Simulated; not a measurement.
# Cs2SnCl6, r2SCAN with spin-orbit coupling: a self-consistent calculation at fixed positions

Program: an electronic-structure code (development build), plane waves with its own PAW datasets. The cell is a known structure type with other elements put in, at an estimated volume. It was generated, and needn't be a real material.

## Input

Lengths are in Å, energies in eV and positions fractional. Keys for the starting density, mixing and convergence are left out.

```yaml
crystal:
  lattice:
    - [0.0, 5.07029, 5.07029]
    - [5.07029, 0.0, 5.07029]
    - [5.07029, 5.07029, 0.0]
  atoms:
    - { symbol: Cs, position: [0.25, 0.25, 0.25] }
    - { symbol: Cs, position: [0.75, 0.75, 0.75] }
    - { symbol: Sn, position: [0.0, 0.0, 0.0] }
    - { symbol: Cl, position: [0.755, 0.245, 0.245] }
    - { symbol: Cl, position: [0.245, 0.755, 0.245] }
    - { symbol: Cl, position: [0.245, 0.755, 0.755] }
    - { symbol: Cl, position: [0.755, 0.245, 0.755] }
    - { symbol: Cl, position: [0.245, 0.245, 0.755] }
    - { symbol: Cl, position: [0.755, 0.755, 0.245] }
kpoints:
  mp_grid: { grid: [3, 3, 3], shift: [0.0, 0.0, 0.0] }
magnetization:
  noncollinear: true
  spin_orbit: true
scf:
  occupations: { method: fermi_dirac }
hamiltonian:
  pseudopotentials: { kind: paw_fr }
  xc: r2scan
basis:
  ecutwfc: 500
```

## Result

- Free energy: -23889.5743 eV per cell, -2654.3971 eV per atom (its zero depends on the PAW datasets)
- Energy extrapolated to zero smearing: -23889.5743 eV per cell
- Valence electrons: 74
- k-points at the start of the run: 4
- Spin: spinor wavefunctions, with every site's spin moment under 0.01 μB

Electrons near each atom are the smooth valence density's integral over a sphere (radii in Å: Cs 1.40, Sn 1.40, Cl 1.28). The spheres may overlap, only waves up to 11 Å⁻¹ are summed, and the values aren't ionic charges.

| Atom | Electrons |
|---|---|
| Cs 1 | 6.69 |
| Cs 2 | 6.69 |
| Sn 3 | 12.14 |
| Cl 4 | 6.23 |
| Cl 5 | 6.23 |
| Cl 6 | 6.23 |
| Cl 7 | 6.23 |
| Cl 8 | 6.23 |
| Cl 9 | 6.23 |

Long-wave Fourier components of the smooth valence density, as its integral over the cell times exp(-iG·r), in electrons:

| h k l | d, Å | Re | Im |
|---|---|---|---|
| 0 0 1 | 5.855 | 12.7 | 0.00 |
| 0 1 0 | 5.855 | 12.7 | 0.00 |
| 1 0 0 | 5.855 | 12.7 | 0.00 |
| 1 1 1 | 5.855 | 12.7 | 0.00 |
| 0 1 1 | 5.070 | 10.3 | 0.00 |
| 1 0 1 | 5.070 | 10.3 | 0.00 |
| 1 1 0 | 5.070 | 10.3 | 0.00 |
| 0 1 -1 | 3.585 | 8.46 | 0.00 |
| 1 0 -1 | 3.585 | 8.46 | 0.00 |
| 1 1 2 | 3.585 | 8.46 | 0.00 |
| 1 2 1 | 3.585 | 8.46 | 0.00 |
| 1 -1 0 | 3.585 | 8.46 | 0.00 |
| 2 1 1 | 3.585 | 8.46 | 0.00 |
| 0 1 2 | 3.058 | 7.90 | 0.00 |

This state isn't known to be the ground state.
